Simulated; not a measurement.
# Zn2W2O8, a composed functional: a self-consistent calculation at fixed positions

Program: an electronic-structure code (development build), plane waves with its own PAW datasets. The cell is strained, with displaced atoms. It was generated, and needn't be a real material.

## Input

Lengths are in Å, energies in eV and positions fractional. Keys for the starting density, mixing and convergence are left out.

```yaml
crystal:
  lattice:
    - [4.59359635, -0.00180241, 0.02460446]
    - [-0.00219694, 5.68139527, -0.00707238]
    - [-0.0274075, -0.00607027, 4.90539705]
  atoms:
    - { symbol: Zn, position: [0.4759598, 0.68042575, 0.25516212] }
    - { symbol: Zn, position: [0.50518207, 0.31945785, 0.73329895] }
    - { symbol: W, position: [0.00828502, 0.16613342, 0.25234757] }
    - { symbol: W, position: [0.00082751, 0.82483247, 0.76077212] }
    - { symbol: O, position: [0.25550844, 0.36127548, 0.3835925] }
    - { symbol: O, position: [0.7449881, 0.33772909, 0.10211288] }
    - { symbol: O, position: [0.75168403, 0.62269111, 0.6008939] }
    - { symbol: O, position: [0.23462515, 0.62705112, 0.89321934] }
    - { symbol: O, position: [0.175372, 0.89077592, 0.47602927] }
    - { symbol: O, position: [0.80946093, 0.88995715, 0.02164259] }
    - { symbol: O, position: [0.8334166, 0.11820574, 0.54218551] }
    - { symbol: O, position: [0.19108072, 0.11299238, 0.98039135] }
kpoints:
  mp_grid: { grid: [4, 3, 4], shift: [0.0, 0.0, 0.5] }
magnetization:
  spin_polarized: false
scf:
  occupations: { method: fermi_dirac, width: 0.0158 }
  lower_state_search: "off"
hamiltonian:
  pseudopotentials: { kind: paw }
  xc: { exchange: r2scan, correlation: pbesol }
basis:
  ecutwfc: 500
```

## Result

- Free energy: -32036.9474 eV per cell, -2669.7456 eV per atom (its zero depends on the PAW datasets)
- Energy extrapolated to zero smearing: -32036.9474 eV per cell
- Valence electrons: 100
- k-points at the start of the run: 24
- Spin: not polarised

Electrons near each atom are the smooth valence density's integral over a sphere (radii in Å: Zn 1.40, W 1.40, O 0.95). The spheres may overlap, only waves up to 11 Å⁻¹ are summed, and the values aren't ionic charges.

| Atom | Electrons |
|---|---|
| Zn 1 | 11.09 |
| Zn 2 | 11.20 |
| W 3 | 15.86 |
| W 4 | 15.70 |
| O 5 | 5.96 |
| O 6 | 5.92 |
| O 7 | 5.85 |
| O 8 | 5.96 |
| O 9 | 6.15 |
| O 10 | 6.21 |
| O 11 | 6.14 |
| O 12 | 6.20 |

Long-wave Fourier components of the smooth valence density, as its integral over the cell times exp(-iG·r), in electrons:

| h k l | d, Å | Re | Im |
|---|---|---|---|
| 0 1 0 | 5.681 | 4.18 | -1.24 |
| 0 0 1 | 4.905 | -0.54 | 0.19 |
| 1 0 0 | 4.594 | 9.58 | -1.79 |
| 0 1 -1 | 3.717 | 7.37 | 1.35 |
| 0 1 1 | 3.708 | -4.53 | 0.03 |
| 1 -1 0 | 3.574 | 20.3 | -0.23 |
| 1 1 0 | 3.571 | 23.2 | 1.17 |
| 1 0 -1 | 3.353 | 3.75 | -0.70 |
| 1 0 1 | 3.353 | -1.86 | 0.76 |
| 1 -1 1 | 2.890 | 25.2 | 0.54 |
| 1 1 -1 | 2.889 | 24.3 | 2.20 |
| 1 -1 -1 | 2.886 | -27.9 | 1.33 |
| 1 1 1 | 2.885 | -26.4 | 1.15 |
| 0 2 0 | 2.841 | -17.9 | -1.09 |

This state isn't known to be the ground state.
